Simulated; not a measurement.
# YOs2Si2, PBE +U with spin-orbit coupling: a self-consistent calculation at fixed positions

Program: an electronic-structure code (development build), plane waves with its own PAW datasets. The cell is a known structure type with other elements put in, then strained and with its atoms displaced. It was generated, and needn't be a real material.

## Input

Lengths are in Å, energies in eV and positions fractional. Keys for the starting density, mixing and convergence are left out.

```yaml
crystal:
  lattice:
    - [0.043718, 4.315239, -0.011476]
    - [4.258507, 0.043718, -0.037043]
    - [2.193618, 2.192646, -4.887042]
  atoms:
    - { symbol: "Y", position: [0.033269, 0.988766, 0.001939] }
    - { symbol: Os, position: [0.721259, 0.259842, 0.522682], spin: 2, spin_axis: [0.37898, 0.37882, -0.84432] }
    - { symbol: Os, position: [0.290612, 0.785918, 0.469641], spin: 2, spin_axis: [0.37898, 0.37882, -0.84432] }
    - { symbol: Si, position: [0.323716, 0.36969, 0.247327] }
    - { symbol: Si, position: [0.685542, 0.702513, 0.719045] }
kpoints:
  mp_grid: { grid: [5, 5, 4], shift: [0.0, 0.0, 0.5] }
magnetization:
  noncollinear: true
  spin_orbit: true
scf:
  occupations: { method: fermi_dirac }
hamiltonian:
  pseudopotentials: { kind: paw_fr }
  xc: pbe
  hubbard:
    projectors: all-electron-ortho-atomic
    sites: [{ species: Os, l: d, u_eff: 3.99 }]
basis:
  ecutwfc: 420
```

## Result

- Free energy: -27943.3396 eV per cell, -5588.6679 eV per atom (its zero depends on the PAW datasets)
- Energy extrapolated to zero smearing: -27943.2986 eV per cell
- Valence electrons: 51
- k-points at the start of the run: 100
- Spin: spinor wavefunctions, with every site's spin moment under 0.01 μB

Electrons near each atom are the smooth valence density's integral over a sphere (radii in Å: Y 1.40, Os 1.40, Si 1.40). The spheres may overlap, only waves up to 11 Å⁻¹ are summed, and the values aren't ionic charges.

| Atom | Electrons |
|---|---|
| Y 1 | 8.79 |
| Os 2 | 15.16 |
| Os 3 | 15.10 |
| Si 4 | 3.84 |
| Si 5 | 4.05 |

Eigenvalues of the Hubbard occupation matrices (spin and orbital together):

- Os 2 5d: 0.59 0.59 0.71 0.71 0.75 0.75 0.82 0.82 0.84 0.84
- Os 3 5d: 0.58 0.58 0.70 0.70 0.74 0.74 0.82 0.82 0.84 0.84

Long-wave Fourier components of the smooth valence density, as its integral over the cell times exp(-iG·r), in electrons:

| h k l | d, Å | Re | Im |
|---|---|---|---|
| 0 0 1 | 4.862 | -17.9 | -0.75 |
| 1 0 1 | 3.951 | 4.46 | -1.80 |
| 1 0 0 | 3.936 | 0.07 | -1.20 |
| 0 1 1 | 3.925 | 5.63 | 0.56 |
| 0 1 0 | 3.875 | 6.82 | 0.63 |
| 1 1 1 | 3.062 | -11.1 | 1.80 |
| 1 -1 0 | 3.000 | -11.0 | -2.95 |
| 1 1 2 | 2.610 | 20.2 | -2.77 |
| 0 1 2 | 2.601 | 1.35 | 0.54 |
| 1 0 2 | 2.598 | 6.75 | -0.84 |
| 1 0 -1 | 2.585 | 11.1 | -1.36 |
| 1 1 0 | 2.572 | 17.9 | -3.01 |
| 1 -1 -1 | 2.563 | 18.3 | 0.03 |
| 0 1 -1 | 2.558 | 1.52 | 0.62 |

This state isn't known to be the ground state.
